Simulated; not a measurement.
# CH4, r2SCAN: a self-consistent calculation at fixed positions

Program: an electronic-structure code (development build), plane waves with its own PAW datasets. The system is an isolated atom, molecule or cluster in a periodic box.

## Input

Lengths are in Å, energies in eV and positions fractional. Keys for the starting density, mixing and convergence are left out.

```yaml
crystal:
  lattice:
    - [11.2268, 0.0, 0.0]
    - [0.0, 11.361128, 0.0]
    - [0.0, 0.0, 11.218492]
  atoms:
    - { symbol: C, position: [0.497637208, 0.509973756, 0.507847883] }
    - { symbol: H, position: [0.559494824, 0.460729956, 0.440831404] }
    - { symbol: H, position: [0.457957112, 0.435296869, 0.559168596] }
    - { symbol: H, position: [0.552629306, 0.564703131, 0.558153771] }
    - { symbol: H, position: [0.440505176, 0.557353584, 0.443733959] }
kpoints:
  mp_grid: { grid: [1, 1, 1], shift: [0.0, 0.0, 0.0] }
magnetization:
  spin_polarized: false
scf:
  occupations: { method: fermi_dirac }
  lower_state_search: "off"
hamiltonian:
  pseudopotentials: { kind: paw }
  xc: r2scan
basis:
  ecutwfc: 500
```

## Result

- Free energy: -316.4217 eV per cell, -63.2843 eV per atom (its zero depends on the PAW datasets)
- Energy extrapolated to zero smearing: -316.4217 eV per cell
- Valence electrons: 8
- k-points at the start of the run: 1
- Spin: not polarised

Electrons near each atom are the smooth valence density's integral over a sphere (radii in Å: C 1.06, H 0.66). The spheres may overlap, only waves up to 11 Å⁻¹ are summed, and the values aren't ionic charges.

| Atom | Electrons |
|---|---|
| C 1 | 4.53 |
| H 2 | 0.79 |
| H 3 | 0.84 |
| H 4 | 0.93 |
| H 5 | 0.85 |

Long-wave Fourier components of the smooth valence density, as its integral over the cell times exp(-iG·r), in electrons:

| h k l | d, Å | Re | Im |
|---|---|---|---|
| 0 1 0 | 11.361 | -7.49 | 0.35 |
| 1 0 0 | 11.227 | -7.50 | 0.00 |
| 0 0 1 | 11.219 | -7.48 | 0.20 |
| 1 1 0 | 7.986 | 7.03 | -0.33 |
| 1 -1 0 | 7.986 | 7.03 | 0.32 |
| 0 1 1 | 7.983 | 7.01 | -0.51 |
| 0 1 -1 | 7.983 | 6.99 | -0.15 |
| 1 0 1 | 7.936 | 7.02 | -0.21 |
| 1 0 -1 | 7.936 | 7.02 | 0.22 |
| 1 1 1 | 6.506 | -6.60 | 0.37 |
| 1 1 -1 | 6.506 | -6.57 | 0.25 |
| 1 -1 1 | 6.506 | -6.57 | 0.00 |
| 1 -1 -1 | 6.506 | -6.59 | -0.62 |
| 0 2 0 | 5.681 | 6.13 | -0.60 |

This state isn't known to be the ground state.
